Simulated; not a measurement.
# CdF2DyS2Na, r2SCAN: a self-consistent calculation at fixed positions

Program: an electronic-structure code (development build), plane waves with its own PAW datasets. The cell is a stack of two films. It was generated, and needn't be a real material.

## Input

Lengths are in Å, energies in eV and positions fractional. Keys for the starting density, mixing and convergence are left out.

```yaml
crystal:
  lattice:
    - [3.911242, -0.075555, -0.064061]
    - [2.021053, -3.418315, -0.094572]
    - [-0.180635, 0.20363, 11.056393]
  atoms:
    - { symbol: Cd, position: [0.358228, 0.552794, 0.112031] }
    - { symbol: F, position: [0.742138, 0.828279, 0.19764] }
    - { symbol: F, position: [0.074014, 0.170927, 0.086724] }
    - { symbol: Dy, position: [0.255271, 0.018255, 0.549055], spin: 5.0 }
    - { symbol: S, position: [0.611172, 0.508857, 0.403807] }
    - { symbol: S, position: [0.917975, 0.724711, 0.707016] }
    - { symbol: Na, position: [0.616722, 0.37597, 0.846107] }
kpoints:
  mp_grid: { grid: [5, 5, 2], shift: [0.5, 0.5, 0.0] }
magnetization:
  spin_polarized: true
scf:
  occupations: { method: fermi_dirac }
hamiltonian:
  pseudopotentials: { kind: paw }
  xc: r2scan
basis:
  ecutwfc: 500
```

## Result

- Free energy: -23812.5857 eV per cell, -3401.7980 eV per atom (its zero depends on the PAW datasets)
- Energy extrapolated to zero smearing: -23812.5683 eV per cell
- Valence electrons: 75
- k-points at the start of the run: 26
- Spin: collinear
- Total spin moment of the cell: about 5.0 μB

Electrons near each atom are the smooth valence density's integral over a sphere (radii in Å: Cd 1.40, F 0.96, Dy 1.40, S 1.32, Na 1.40). The spheres may overlap, only waves up to 11 Å⁻¹ are summed, and the values aren't ionic charges. The spin moments are the program's own, from other spheres that don't overlap.

| Atom | Electrons | Spin moment, μB |
|---|---|---|
| Cd 1 | 18.48 | 0.00 |
| F 2 | 6.67 | 0.00 |
| F 3 | 6.70 | 0.00 |
| Dy 4 | 17.82 | 4.89 |
| S 5 | 5.39 | 0.02 |
| S 6 | 5.40 | 0.00 |
| Na 7 | 8.28 | 0.00 |

Long-wave Fourier components of the smooth valence density, as its integral over the cell times exp(-iG·r), in electrons:

| h k l | d, Å | Re | Im |
|---|---|---|---|
| 0 0 1 | 11.046 | 3.24 | -7.48 |
| 0 0 2 | 5.523 | 8.89 | -27.3 |
| 0 0 3 | 3.682 | -25.3 | -8.70 |
| 1 1 0 | 3.439 | 12.4 | -8.54 |
| 0 1 0 | 3.377 | -3.27 | 1.72 |
| 1 0 0 | 3.328 | -9.27 | -13.0 |
| 1 1 -1 | 3.328 | 7.67 | 16.7 |
| 0 1 -1 | 3.262 | -26.3 | -7.27 |
| 1 1 1 | 3.241 | 16.4 | 14.4 |
| 0 1 1 | 3.197 | -12.6 | 4.23 |
| 1 0 -1 | 3.195 | -0.56 | 1.70 |
| 1 0 1 | 3.179 | -6.71 | 7.20 |
| 1 1 -2 | 2.982 | 5.32 | -17.6 |
| 0 1 -2 | 2.928 | 0.48 | -1.75 |

This state isn't known to be the ground state. An open f shell has many self-consistent states, and a run often ends in a higher one.
